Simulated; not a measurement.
# V2F4, PBEsol +U: a self-consistent calculation at fixed positions

Program: an electronic-structure code (development build), plane waves with its own PAW datasets. The cell is a known structure type with other elements put in, at an estimated volume. It was generated, and needn't be a real material.

## Input

Lengths are in Å, energies in eV and positions fractional. Keys for the starting density, mixing and convergence are left out.

```yaml
crystal:
  lattice:
    - [4.93925418, 0.0, 0.0]
    - [0.0, 4.93925418, 0.0]
    - [0.0, 0.0, 3.24682702]
  atoms:
    - { symbol: V, position: [0.0, 0.0, 0.0], spin: 3.0 }
    - { symbol: V, position: [0.5, 0.5, 0.5], spin: 3.0 }
    - { symbol: F, position: [0.304, 0.304, 0.0] }
    - { symbol: F, position: [0.696, 0.696, 0.0] }
    - { symbol: F, position: [0.804, 0.196, 0.5] }
    - { symbol: F, position: [0.196, 0.804, 0.5] }
kpoints:
  mp_grid: { grid: [4, 4, 6], shift: [0.0, 0.0, 0.0] }
magnetization:
  spin_polarized: true
scf:
  occupations: { method: gaussian, width: 0.083 }
hamiltonian:
  pseudopotentials: { kind: paw }
  xc: pbesol
  hubbard:
    projectors: all-electron-ortho-atomic
    sites: [{ species: V, l: d, u_eff: 5.15 }]
basis:
  ecutwfc: 420
```

## Result

- Free energy: -8972.8205 eV per cell, -1495.4701 eV per atom (its zero depends on the PAW datasets)
- Energy extrapolated to zero smearing: -8972.8205 eV per cell
- Valence electrons: 54
- k-points at the start of the run: 24
- Spin: collinear
- Total spin moment of the cell: about 6.0 μB

Electrons near each atom are the smooth valence density's integral over a sphere (radii in Å: V 1.40, F 0.96). The spheres may overlap, only waves up to 11 Å⁻¹ are summed, and the values aren't ionic charges. The spin moments are the program's own, from other spheres that don't overlap.

| Atom | Electrons | Spin moment, μB |
|---|---|---|
| V 1 | 12.04 | 2.31 |
| V 2 | 12.04 | 2.31 |
| F 3 | 6.74 | 0.01 |
| F 4 | 6.74 | 0.01 |
| F 5 | 6.74 | 0.01 |
| F 6 | 6.74 | 0.01 |

Long-wave Fourier components of the smooth valence density, as its integral over the cell times exp(-iG·r), in electrons:

| h k l | d, Å | Re | Im |
|---|---|---|---|
| 1 1 0 | 3.493 | 20.8 | 0.00 |
| 1 -1 0 | 3.493 | 20.8 | 0.00 |
| 0 1 1 | 2.713 | 8.66 | 0.00 |
| 0 1 -1 | 2.713 | 8.66 | 0.00 |
| 1 0 1 | 2.713 | 8.66 | 0.00 |
| 1 0 -1 | 2.713 | 8.66 | 0.00 |
| 0 2 0 | 2.470 | -0.59 | 0.00 |
| 2 0 0 | 2.470 | -0.59 | 0.00 |
| 1 1 1 | 2.378 | -16.7 | 0.00 |
| 1 1 -1 | 2.378 | -16.7 | 0.00 |
| 1 -1 1 | 2.378 | 16.7 | 0.00 |
| 1 -1 -1 | 2.378 | 16.7 | 0.00 |
| 1 2 0 | 2.209 | 10.4 | 0.00 |
| 1 -2 0 | 2.209 | -10.4 | 0.00 |

This state isn't known to be the ground state.
